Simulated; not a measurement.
# LiGa2Pd, HSE06: a self-consistent calculation at fixed positions

Program: an electronic-structure code (development build), plane waves with its own PAW datasets. The cell is strained, with displaced atoms. It was generated, and needn't be a real material.

## Input

Lengths are in Å, energies in eV and positions fractional. Keys for the starting density, mixing and convergence are left out.

```yaml
crystal:
  lattice:
    - [0.099694, 3.081164, 2.920706]
    - [3.132765, -0.020006, 3.040406]
    - [3.1112, 3.1793, 0.001559]
  atoms:
    - { symbol: Li, position: [0.019319, 0.011299, 0.981505] }
    - { symbol: Ga, position: [0.237206, 0.26283, 0.245595] }
    - { symbol: Ga, position: [0.746412, 0.750435, 0.766535] }
    - { symbol: Pd, position: [0.510544, 0.483767, 0.502019] }
kpoints:
  mp_grid: { grid: [3, 3, 3], shift: [0, 0, 0] }
magnetization:
  spin_polarized: false
scf:
  occupations: { method: fermi_dirac }
hamiltonian:
  pseudopotentials: { kind: paw }
  xc: hse06
basis:
  ecutwfc: 420
```

## Result

The hybrid ran on the mesh above. Its free energy and density were then corrected to a 5×5×5 mesh, by adding the change that a PBE run showed between the two meshes.

- Free energy: -14749.2064 eV per cell, -3687.3016 eV per atom (its zero depends on the PAW datasets)
- Valence electrons: 47
- k-points at the start of the run: 14
- Spin: not polarised

Electrons near each atom are the smooth valence density's integral over a sphere (radii in Å: Li 1.40, Ga 1.40, Pd 1.40). The spheres may overlap, only waves up to 11 Å⁻¹ are summed, and the values aren't ionic charges.

| Atom | Electrons |
|---|---|
| Li 1 | 3.03 |
| Ga 2 | 12.11 |
| Ga 3 | 12.08 |
| Pd 4 | 17.54 |

Long-wave Fourier components of the smooth valence density, as its integral over the cell times exp(-iG·r), in electrons:

| h k l | d, Å | Re | Im |
|---|---|---|---|
| 0 1 0 | 3.600 | -11.9 | -1.48 |
| 1 1 1 | 3.566 | -12.2 | -0.44 |
| 0 0 1 | 3.560 | -9.83 | 0.36 |
| 1 0 0 | 3.413 | -10.2 | 0.64 |
| 1 0 1 | 3.138 | -4.52 | -1.22 |
| 0 1 1 | 3.070 | -4.57 | 2.63 |
| 1 1 0 | 2.976 | -4.64 | -0.13 |
| 1 1 2 | 2.224 | 25.0 | -0.84 |
| 0 1 -1 | 2.203 | 24.7 | 0.62 |
| 1 2 1 | 2.182 | 24.6 | -0.22 |
| 1 -1 0 | 2.166 | 24.3 | -0.09 |
| 2 1 1 | 2.118 | 23.9 | -0.30 |
| 1 0 -1 | 2.095 | 23.6 | 0.51 |
| 1 0 2 | 1.907 | -7.48 | 0.84 |

This state isn't known to be the ground state.
